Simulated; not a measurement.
# GdHO3, B3LYP: a self-consistent calculation at fixed positions

Program: an electronic-structure code (development build), plane waves with its own PAW datasets. The system is an isolated atom, molecule or cluster in a periodic box.

## Input

Lengths are in Å, energies in eV and positions fractional. Keys for the starting density, mixing and convergence are left out.

```yaml
crystal:
  lattice:
    - [12.34068, 0.0, 0.0]
    - [0.0, 12.34068, 0.0]
    - [0.0, 0.0, 12.34068]
  atoms:
    - { symbol: Gd, position: [0.5, 0.5, 0.5], spin: 7 }
    - { symbol: H, position: [0.596465301, 0.596465301, 0.596465301] }
    - { symbol: O, position: [0.61505314, 0.38494686, 0.38494686] }
    - { symbol: O, position: [0.38494686, 0.61505314, 0.38494686] }
    - { symbol: O, position: [0.38494686, 0.38494686, 0.61505314] }
kpoints:
  mp_grid: { grid: [1, 1, 1], shift: [0, 0, 0] }
magnetization:
  spin_polarized: true
scf:
  occupations: { method: fermi_dirac }
hamiltonian:
  pseudopotentials: { kind: paw }
  xc: b3lyp
basis:
  ecutwfc: 420
```

## Result

- Free energy: -11061.2131 eV per cell, -2212.2426 eV per atom (its zero depends on the PAW datasets)
- Valence electrons: 37
- Spin: collinear
- Total spin moment of the cell: about 3.0 μB

Electrons near each atom are the smooth valence density's integral over a sphere (radii in Å: Gd 1.40, H 0.66, O 0.95). The spheres may overlap, only waves up to 11 Å⁻¹ are summed, and the values aren't ionic charges. The spin moments are the program's own, from other spheres that don't overlap.

| Atom | Electrons | Spin moment, μB |
|---|---|---|
| Gd 1 | 15.49 | 6.79 |
| H 2 | 0.63 | -0.11 |
| O 3 | 5.24 | -1.24 |
| O 4 | 5.24 | -1.24 |
| O 5 | 5.24 | -1.24 |

Long-wave Fourier components of the smooth valence density, as its integral over the cell times exp(-iG·r), in electrons:

| h k l | d, Å | Re | Im |
|---|---|---|---|
| 0 0 1 | 12.341 | -31.1 | -3.35 |
| 0 1 0 | 12.341 | -31.1 | -3.35 |
| 1 0 0 | 12.341 | -31.1 | -3.35 |
| 0 1 1 | 8.726 | 28.9 | 4.82 |
| 0 1 -1 | 8.726 | 24.4 | 0.00 |
| 1 0 1 | 8.726 | 28.9 | 4.82 |
| 1 0 -1 | 8.726 | 24.4 | 0.00 |
| 1 1 0 | 8.726 | 28.9 | 4.82 |
| 1 -1 0 | 8.726 | 24.4 | 0.00 |
| 1 1 1 | 7.125 | -28.2 | -10.6 |
| 1 1 -1 | 7.125 | -21.7 | 3.64 |
| 1 -1 1 | 7.125 | -21.7 | 3.64 |
| 1 -1 -1 | 7.125 | -21.7 | -3.64 |
| 0 0 2 | 6.170 | 17.3 | 4.57 |

This state isn't known to be the ground state.
